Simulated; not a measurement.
# As2Yb2O2I, PBE: a self-consistent calculation at fixed positions

Program: an electronic-structure code (development build), plane waves with its own PAW datasets. The cell is a crystal's, with a point defect. It was generated, and needn't be a real material.

## Input

Lengths are in Å, energies in eV and positions fractional. Keys for the starting density, mixing and convergence are left out.

```yaml
crystal:
  lattice:
    - [4.028679, -0.057336, 0.047663]
    - [-0.057336, 4.022681, -0.046227]
    - [0.104641, -0.101487, 8.796045]
  atoms:
    - { symbol: As, position: [0.969103, 0.500071, 0.656626] }
    - { symbol: As, position: [0.564591, 0.012845, 0.33303] }
    - { symbol: Yb, position: [0.058554, 0.482244, 0.145756] }
    - { symbol: Yb, position: [0.509129, 0.0714, 0.863986] }
    - { symbol: O, position: [0.960426, 0.112757, 0.996132] }
    - { symbol: O, position: [0.482046, 0.538411, 0.995307] }
    - { symbol: I, position: [0.021962, 0.249973, 0.465504] }
kpoints:
  mp_grid: { grid: [5, 5, 2], shift: [0.5, 0.5, 0.0] }
magnetization:
  spin_polarized: false
scf:
  occupations: { method: gaussian, width: 0.1497 }
  lower_state_search: "off"
hamiltonian:
  pseudopotentials: { kind: paw }
  xc: pbe
basis:
  ecutwfc: 420
```

## Result

- Free energy: -45947.6046 eV per cell, -6563.9435 eV per atom (its zero depends on the PAW datasets)
- Energy extrapolated to zero smearing: -45947.5384 eV per cell
- Valence electrons: 107
- k-points at the start of the run: 26
- Spin: not polarised

Electrons near each atom are the smooth valence density's integral over a sphere (radii in Å: As 1.40, Yb 1.40, O 0.95, I 1.40). The spheres may overlap, only waves up to 11 Å⁻¹ are summed, and the values aren't ionic charges.

| Atom | Electrons |
|---|---|
| As 1 | 14.90 |
| As 2 | 14.21 |
| Yb 3 | 22.30 |
| Yb 4 | 22.08 |
| O 5 | 5.69 |
| O 6 | 5.65 |
| I 7 | 15.88 |

Long-wave Fourier components of the smooth valence density, as its integral over the cell times exp(-iG·r), in electrons:

| h k l | d, Å | Re | Im |
|---|---|---|---|
| 0 0 1 | 8.793 | 10.1 | -4.44 |
| 0 0 2 | 4.396 | 3.84 | 5.73 |
| 1 0 0 | 4.027 | 11.6 | 0.27 |
| 0 1 0 | 4.021 | -3.07 | -25.7 |
| 1 0 1 | 3.694 | -18.3 | -15.9 |
| 0 1 -1 | 3.688 | -1.75 | -4.20 |
| 1 0 -1 | 3.629 | -9.61 | 6.85 |
| 0 1 1 | 3.626 | 0.48 | 10.6 |
| 1 0 2 | 3.004 | 0.30 | -46.1 |
| 0 1 -2 | 3.001 | -10.1 | -57.3 |
| 1 0 -2 | 2.936 | 15.4 | 41.5 |
| 0 1 2 | 2.934 | 10.3 | 38.8 |
| 0 0 3 | 2.931 | -7.66 | -0.59 |
| 1 -1 0 | 2.886 | -40.0 | 17.4 |

This state isn't known to be the ground state.
